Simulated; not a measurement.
# W4Zr2, r2SCAN: a self-consistent calculation at fixed positions

Program: an electronic-structure code (development build), plane waves with its own PAW datasets. The cell is strained, with displaced atoms. It was generated, and needn't be a real material.

## Input

Lengths are in Å, energies in eV and positions fractional. Keys for the starting density, mixing and convergence are left out.

```yaml
crystal:
  lattice:
    - [0.02301, 3.876273, 3.810226]
    - [3.78326, 0.05229, 3.780945]
    - [3.834333, 3.898065, 0.001218]
  atoms:
    - { symbol: W, position: [0.55879, 0.662976, 0.621829] }
    - { symbol: W, position: [0.065972, 0.640671, 0.684906] }
    - { symbol: W, position: [0.609128, 0.608463, 0.181546] }
    - { symbol: W, position: [0.626437, 0.112635, 0.622098] }
    - { symbol: Zr, position: [0.968844, 0.027119, 0.984096] }
    - { symbol: Zr, position: [0.308035, 0.248939, 0.246251] }
kpoints:
  mp_grid: { grid: [4, 4, 4], shift: [0.5, 0.0, 0.0] }
magnetization:
  spin_polarized: false
scf:
  occupations: { method: fermi_dirac, width: 0.0769 }
  lower_state_search: "off"
hamiltonian:
  pseudopotentials: { kind: paw }
  xc: r2scan
basis:
  ecutwfc: 500
```

## Result

- Free energy: -49977.4455 eV per cell, -8329.5743 eV per atom (its zero depends on the PAW datasets)
- Energy extrapolated to zero smearing: -49977.4071 eV per cell
- Valence electrons: 80
- k-points at the start of the run: 32
- Spin: not polarised

Electrons near each atom are the smooth valence density's integral over a sphere (radii in Å: W 1.40, Zr 1.40). The spheres may overlap, only waves up to 11 Å⁻¹ are summed, and the values aren't ionic charges.

| Atom | Electrons |
|---|---|
| W 1 | 12.81 |
| W 2 | 12.75 |
| W 3 | 12.82 |
| W 4 | 12.79 |
| Zr 5 | 10.01 |
| Zr 6 | 10.06 |

Long-wave Fourier components of the smooth valence density, as the integral over the cell of the density times exp(-iG·r), in electrons:

| h k l | d, Å | Re | Im |
|---|---|---|---|
| 1 1 1 | 4.437 | -6.06 | -2.86 |
| 0 0 1 | 4.435 | -6.03 | 6.75 |
| 1 0 0 | 4.402 | -10.0 | 7.16 |
| 0 1 0 | 4.357 | -3.62 | 6.61 |
| 1 0 1 | 3.860 | 6.65 | 5.35 |
| 0 1 1 | 3.797 | -4.90 | 0.17 |
| 1 1 0 | 3.795 | 0.86 | 2.79 |
| 1 1 2 | 2.733 | 10.2 | -1.01 |
| 2 1 1 | 2.717 | 10.3 | -7.08 |
| 0 1 -1 | 2.695 | 10.3 | -4.65 |
| 1 0 -1 | 2.694 | 11.8 | -6.42 |
| 1 -1 0 | 2.681 | 8.88 | 1.45 |
| 1 2 1 | 2.674 | 9.79 | -4.31 |
| 2 1 2 | 2.337 | 7.45 | -7.84 |

This state isn't known to be the ground state.
